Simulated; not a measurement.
# Rh3Pa, HSE06 with spin-orbit coupling: a self-consistent calculation at fixed positions

Program: an electronic-structure code (development build), plane waves with its own PAW datasets. The cell is a known structure type with other elements put in, at an estimated volume. It was generated, and needn't be a real material.

## Input

Lengths are in Å, energies in eV and positions fractional. Keys for the starting density, mixing and convergence are left out.

```yaml
crystal:
  lattice:
    - [4.016731, 0.0, 0.0]
    - [0.0, 4.016731, 0.0]
    - [0.0, 0.0, 4.016731]
  atoms:
    - { symbol: Rh, position: [0.0, 0.5, 0.5] }
    - { symbol: Rh, position: [0.5, 0.0, 0.5] }
    - { symbol: Rh, position: [0.5, 0.5, 0.0] }
    - { symbol: Pa, position: [0.0, 0.0, 0.0] }
kpoints:
  mp_grid: { grid: [3, 3, 3], shift: [0, 0, 0] }
magnetization:
  noncollinear: true
  spin_orbit: true
scf:
  occupations: { method: fermi_dirac, width: 0.0173 }
hamiltonian:
  pseudopotentials: { kind: paw_fr }
  xc: hse06
basis:
  ecutwfc: 420
```

## Result

The hybrid ran on the mesh above. Its free energy and density were then corrected to a 5×5×5 mesh, by adding the change that a PBE run showed between the two meshes.

- Free energy: -32900.1625 eV per cell, -8225.0406 eV per atom (its zero depends on the PAW datasets)
- Valence electrons: 64
- k-points at the start of the run: 4
- Spin: spinor wavefunctions, with every site's spin moment under 0.01 μB

Electrons near each atom are the smooth valence density's integral over a sphere (radii in Å: Rh 1.40, Pa 1.40). The spheres may overlap, only waves up to 11 Å⁻¹ are summed, and the values aren't ionic charges.

| Atom | Electrons |
|---|---|
| Rh 1 | 16.50 |
| Rh 2 | 16.50 |
| Rh 3 | 16.50 |
| Pa 4 | 9.82 |

Long-wave Fourier components of the smooth valence density, as its integral over the cell times exp(-iG·r), in electrons:

| h k l | d, Å | Re | Im |
|---|---|---|---|
| 0 0 1 | 4.017 | -5.98 | 0.00 |
| 0 1 0 | 4.017 | -5.98 | 0.00 |
| 1 0 0 | 4.017 | -5.98 | 0.00 |
| 0 1 1 | 2.840 | -6.11 | 0.00 |
| 0 1 -1 | 2.840 | -6.11 | 0.00 |
| 1 0 1 | 2.840 | -6.11 | 0.00 |
| 1 0 -1 | 2.840 | -6.11 | 0.00 |
| 1 1 0 | 2.840 | -6.11 | 0.00 |
| 1 -1 0 | 2.840 | -6.11 | 0.00 |
| 1 1 1 | 2.319 | 27.0 | 0.00 |
| 1 1 -1 | 2.319 | 27.0 | 0.00 |
| 1 -1 1 | 2.319 | 27.0 | 0.00 |
| 1 -1 -1 | 2.319 | 27.0 | 0.00 |
| 0 0 2 | 2.008 | 21.6 | 0.00 |

This state isn't known to be the ground state.
